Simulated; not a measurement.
# CH4, r2SCAN: a self-consistent calculation at fixed positions

Program: an electronic-structure code (development build), plane waves with its own PAW datasets. The system is an isolated atom, molecule or cluster in a periodic box.

## Input

Lengths are in Å, energies in eV and positions fractional. Keys for the starting density, mixing and convergence are left out.

```yaml
crystal:
  lattice:
    - [12.471346, 0.0, 0.0]
    - [0.0, 12.269472, 0.0]
    - [0.0, 0.0, 12.387357]
  atoms:
    - { symbol: C, position: [0.490208283, 0.493777597, 0.489716156] }
    - { symbol: H, position: [0.478740683, 0.5227098, 0.566297426] }
    - { symbol: H, position: [0.496383881, 0.562130425, 0.433702574] }
    - { symbol: H, position: [0.430781771, 0.437869575, 0.467674871] }
    - { symbol: H, position: [0.569218229, 0.451079788, 0.488537251] }
kpoints:
  mp_grid: { grid: [1, 1, 1], shift: [0.0, 0.0, 0.0] }
magnetization:
  spin_polarized: false
scf:
  occupations: { method: fixed }
  lower_state_search: "off"
hamiltonian:
  pseudopotentials: { kind: paw }
  xc: r2scan
basis:
  ecutwfc: 500
```

## Result

- Free energy: -316.5646 eV per cell, -63.3129 eV per atom (its zero depends on the PAW datasets)
- Valence electrons: 8
- k-points at the start of the run: 1
- Spin: not polarised

Electrons near each atom are the smooth valence density's integral over a sphere (radii in Å: C 1.06, H 0.66). The spheres may overlap, only waves up to 11 Å⁻¹ are summed, and the values aren't ionic charges.

| Atom | Electrons |
|---|---|
| C 1 | 4.70 |
| H 2 | 0.96 |
| H 3 | 0.87 |
| H 4 | 0.93 |
| H 5 | 0.85 |

Long-wave Fourier components of the smooth valence density, as its integral over the cell times exp(-iG·r), in electrons:

| h k l | d, Å | Re | Im |
|---|---|---|---|
| 1 0 0 | 12.471 | -7.59 | -0.39 |
| 0 0 1 | 12.387 | -7.58 | -0.52 |
| 0 1 0 | 12.270 | -7.58 | -0.31 |
| 1 0 1 | 8.789 | 7.17 | 0.84 |
| 1 0 -1 | 8.789 | 7.22 | -0.12 |
| 1 1 0 | 8.746 | 7.18 | 0.61 |
| 1 -1 0 | 8.746 | 7.20 | 0.12 |
| 0 1 1 | 8.717 | 7.18 | 0.79 |
| 0 1 -1 | 8.717 | 7.20 | -0.14 |
| 1 1 1 | 7.145 | -6.79 | -1.02 |
| 1 1 -1 | 7.145 | -6.83 | -0.19 |
| 1 -1 1 | 7.145 | -6.82 | -0.53 |
| 1 -1 -1 | 7.145 | -6.85 | 0.39 |
| 2 0 0 | 6.236 | 6.48 | 0.71 |

This state isn't known to be the ground state.
